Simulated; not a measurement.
# Al2Ag2Te4, a composed functional: a self-consistent calculation at fixed positions

Program: an electronic-structure code (development build), plane waves with its own PAW datasets. The cell is strained, with displaced atoms. It was generated, and needn't be a real material.

## Input

Lengths are in Å, energies in eV and positions fractional. Keys for the starting density, mixing and convergence are left out.

```yaml
crystal:
  lattice:
    - [0.023158, 6.495421, -0.051819]
    - [6.324604, 0.023158, 0.212505]
    - [2.974236, 3.307973, -5.958988]
  atoms:
    - { symbol: Al, position: [0.510484, 0.504026, 0.992032] }
    - { symbol: Al, position: [0.243035, 0.772768, 0.503414] }
    - { symbol: Ag, position: [0.970848, 0.981585, 0.018431] }
    - { symbol: Ag, position: [0.749203, 0.261903, 0.485935] }
    - { symbol: Te, position: [0.355407, 0.398575, 0.756914] }
    - { symbol: Te, position: [0.612844, 0.146479, 0.271721] }
    - { symbol: Te, position: [0.866081, 0.834919, 0.770009] }
    - { symbol: Te, position: [0.122382, 0.608448, 0.251413] }
kpoints:
  mp_grid: { grid: [3, 3, 3], shift: [0.5, 0.5, 0.0] }
magnetization:
  spin_polarized: false
scf:
  occupations: { method: fermi_dirac, width: 0.0579 }
  lower_state_search: "off"
hamiltonian:
  pseudopotentials: { kind: paw }
  xc: { exchange: { pbe: 0.59, b88: 0.41 }, correlation: vwn5 }
basis:
  ecutwfc: 420
```

## Result

- Free energy: -44604.8873 eV per cell, -5575.6109 eV per atom (its zero depends on the PAW datasets)
- Energy extrapolated to zero smearing: -44604.8873 eV per cell
- Valence electrons: 108
- k-points at the start of the run: 14
- Spin: not polarised

Electrons near each atom are the smooth valence density's integral over a sphere (radii in Å: Al 1.40, Ag 1.40, Te 1.40). The spheres may overlap, only waves up to 11 Å⁻¹ are summed, and the values aren't ionic charges.

| Atom | Electrons |
|---|---|
| Al 1 | 2.06 |
| Al 2 | 1.98 |
| Ag 3 | 18.08 |
| Ag 4 | 18.21 |
| Te 5 | 14.22 |
| Te 6 | 14.30 |
| Te 7 | 14.33 |
| Te 8 | 14.23 |

Long-wave Fourier components of the smooth valence density, as the integral over the cell of the density times exp(-iG·r), in electrons:

| h k l | d, Å | Re | Im |
|---|---|---|---|
| 0 0 1 | 6.029 | 0.30 | -3.30 |
| 1 0 1 | 5.758 | 18.6 | -13.0 |
| 0 1 0 | 5.753 | 7.53 | -11.6 |
| 1 0 0 | 5.679 | 14.8 | 16.9 |
| 0 1 1 | 5.446 | 8.19 | 15.7 |
| 1 1 1 | 4.545 | -0.32 | 0.25 |
| 1 -1 0 | 4.509 | -0.28 | -1.07 |
| 1 -1 1 | 3.718 | 31.7 | 45.4 |
| 1 1 0 | 3.695 | 26.2 | 46.8 |
| 1 1 2 | 3.567 | 26.8 | -40.2 |
| 1 -1 -1 | 3.513 | 34.7 | -39.0 |
| 0 1 -1 | 3.498 | 19.0 | 19.6 |
| 1 0 2 | 3.443 | 7.46 | 12.7 |
| 1 0 -1 | 3.393 | 12.9 | -9.96 |

This state isn't known to be the ground state.
